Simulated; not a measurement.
# N5As3, revPBE: a self-consistent calculation at fixed positions

Program: an electronic-structure code (development build), plane waves with its own PAW datasets. The cell is a known structure type with other elements put in, then strained and with its atoms displaced. It was generated, and needn't be a real material.

## Input

Lengths are in Å, energies in eV and positions fractional. Keys for the starting density, mixing and convergence are left out.

```yaml
crystal:
  lattice:
    - [-0.082566, 2.733049, -0.034797]
    - [0.161873, -0.058595, 4.31859]
    - [6.682941, 1.192463, -1.939931]
  atoms:
    - { symbol: "N", position: [0.125521, 0.984159, 0.788202] }
    - { symbol: "N", position: [0.876983, 0.181084, 0.217452] }
    - { symbol: "N", position: [0.51365, 0.509645, 0.985665] }
    - { symbol: As, position: [0.665522, 0.774846, 0.639498] }
    - { symbol: As, position: [0.346131, 0.133606, 0.363991] }
    - { symbol: As, position: [0.011564, 0.325504, 0.00463] }
    - { symbol: "N", position: [0.810352, 0.933197, 0.44112] }
    - { symbol: "N", position: [0.240625, 0.486837, 0.549938] }
kpoints:
  mp_grid: { grid: [7, 4, 3], shift: [0.5, 0.5, 0.0] }
magnetization:
  spin_polarized: false
scf:
  occupations: { method: fermi_dirac }
  lower_state_search: "off"
hamiltonian:
  pseudopotentials: { kind: paw }
  xc: revpbe
basis:
  ecutwfc: 420
```

## Result

- Free energy: -16496.4524 eV per cell, -2062.0565 eV per atom (its zero depends on the PAW datasets)
- Energy extrapolated to zero smearing: -16496.4524 eV per cell
- Valence electrons: 70
- k-points at the start of the run: 42
- Spin: not polarised

Electrons near each atom are the smooth valence density's integral over a sphere (radii in Å: N 1.02, As 1.40). The spheres may overlap, only waves up to 11 Å⁻¹ are summed, and the values aren't ionic charges.

| Atom | Electrons |
|---|---|
| N 1 | 5.27 |
| N 2 | 5.52 |
| N 3 | 5.61 |
| As 4 | 16.35 |
| As 5 | 16.80 |
| As 6 | 16.84 |
| N 7 | 5.55 |
| N 8 | 5.35 |

Long-wave Fourier components of the smooth valence density, as its integral over the cell times exp(-iG·r), in electrons:

| h k l | d, Å | Re | Im |
|---|---|---|---|
| 0 0 1 | 6.783 | -6.11 | -0.02 |
| 0 1 0 | 4.194 | 5.59 | -9.26 |
| 0 1 -1 | 4.026 | 4.97 | -8.50 |
| 0 0 2 | 3.391 | 9.97 | 0.71 |
| 0 1 1 | 3.237 | -29.2 | -16.5 |
| 0 1 -2 | 3.014 | -27.7 | -15.7 |
| 1 0 0 | 2.706 | 2.04 | -0.23 |
| 1 0 1 | 2.645 | 6.67 | -0.96 |
| 1 0 -1 | 2.399 | 16.2 | 0.24 |
| 0 1 2 | 2.373 | 0.30 | 2.99 |
| 1 -1 1 | 2.330 | -12.8 | 10.7 |
| 1 1 0 | 2.282 | -13.0 | -8.56 |
| 1 0 2 | 2.278 | 16.0 | -1.88 |
| 1 -1 0 | 2.266 | 10.5 | 9.62 |

This state isn't known to be the ground state.
